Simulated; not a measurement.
# Pt4Ta4Ir4, PBEsol: a self-consistent calculation at fixed positions

Program: an electronic-structure code (development build), plane waves with its own PAW datasets. The cell is a known structure type with other elements put in, then strained and with its atoms displaced. It was generated, and needn't be a real material.

## Input

Lengths are in Å, energies in eV and positions fractional. Keys for the starting density, mixing and convergence are left out.

```yaml
crystal:
  lattice:
    - [6.58677, -0.000321, -0.064628]
    - [-0.000191, 3.921864, -0.019197]
    - [-0.073608, -0.036842, 7.513114]
  atoms:
    - { symbol: Pt, position: [0.72799, 0.247005, 0.39063] }
    - { symbol: Pt, position: [0.773747, 0.767024, 0.894917] }
    - { symbol: Pt, position: [0.27556, 0.317603, 0.112265] }
    - { symbol: Pt, position: [0.279917, 0.770776, 0.599072] }
    - { symbol: Ta, position: [0.988009, 0.263456, 0.661133] }
    - { symbol: Ta, position: [0.545692, 0.763742, 0.199315] }
    - { symbol: Ta, position: [0.484345, 0.323266, 0.85788] }
    - { symbol: Ta, position: [0.994692, 0.847262, 0.329529] }
    - { symbol: Ir, position: [0.368941, 0.267886, 0.432573] }
    - { symbol: Ir, position: [0.177277, 0.758583, 0.952633] }
    - { symbol: Ir, position: [0.892419, 0.304825, 0.083461] }
    - { symbol: Ir, position: [0.639391, 0.755096, 0.558658] }
kpoints:
  mp_grid: { grid: [3, 5, 3], shift: [0.0, 0.0, 0.0] }
magnetization:
  spin_polarized: false
scf:
  occupations: { method: tetrahedron }
  lower_state_search: "off"
hamiltonian:
  pseudopotentials: { kind: paw }
  xc: pbesol
basis:
  ecutwfc: 420
```

## Result

- Free energy: -135954.1030 eV per cell, -11329.5086 eV per atom (its zero depends on the PAW datasets)
- Valence electrons: 192
- k-points at the start of the run: 23
- Spin: not polarised

Electrons near each atom are the smooth valence density's integral over a sphere (radii in Å: Pt 1.40, Ta 1.40, Ir 1.40). The spheres may overlap, only waves up to 11 Å⁻¹ are summed, and the values aren't ionic charges.

| Atom | Electrons |
|---|---|
| Pt 1 | 17.95 |
| Pt 2 | 17.38 |
| Pt 3 | 17.94 |
| Pt 4 | 17.60 |
| Ta 5 | 10.98 |
| Ta 6 | 11.30 |
| Ta 7 | 11.23 |
| Ta 8 | 11.29 |
| Ir 9 | 16.54 |
| Ir 10 | 16.41 |
| Ir 11 | 16.29 |
| Ir 12 | 16.49 |

Long-wave Fourier components of the smooth valence density, as its integral over the cell times exp(-iG·r), in electrons:

| h k l | d, Å | Re | Im |
|---|---|---|---|
| 0 0 1 | 7.512 | -1.69 | -7.72 |
| 1 0 0 | 6.586 | -6.39 | -0.12 |
| 1 0 -1 | 5.001 | 14.2 | -5.03 |
| 1 0 1 | 4.905 | 18.9 | -3.70 |
| 0 1 0 | 3.922 | -5.40 | 1.27 |
| 0 0 2 | 3.756 | 28.2 | 0.15 |
| 0 1 -1 | 3.490 | 12.6 | 1.23 |
| 0 1 1 | 3.463 | -32.4 | 1.03 |
| 1 -1 0 | 3.370 | 6.56 | 5.48 |
| 1 1 0 | 3.369 | 3.44 | 2.01 |
| 2 0 0 | 3.293 | -24.0 | 9.49 |
| 1 0 -2 | 3.291 | 17.2 | -1.27 |
| 1 0 2 | 3.235 | -22.3 | -10.7 |
| 1 1 -1 | 3.095 | -12.7 | 5.08 |

This state isn't known to be the ground state.
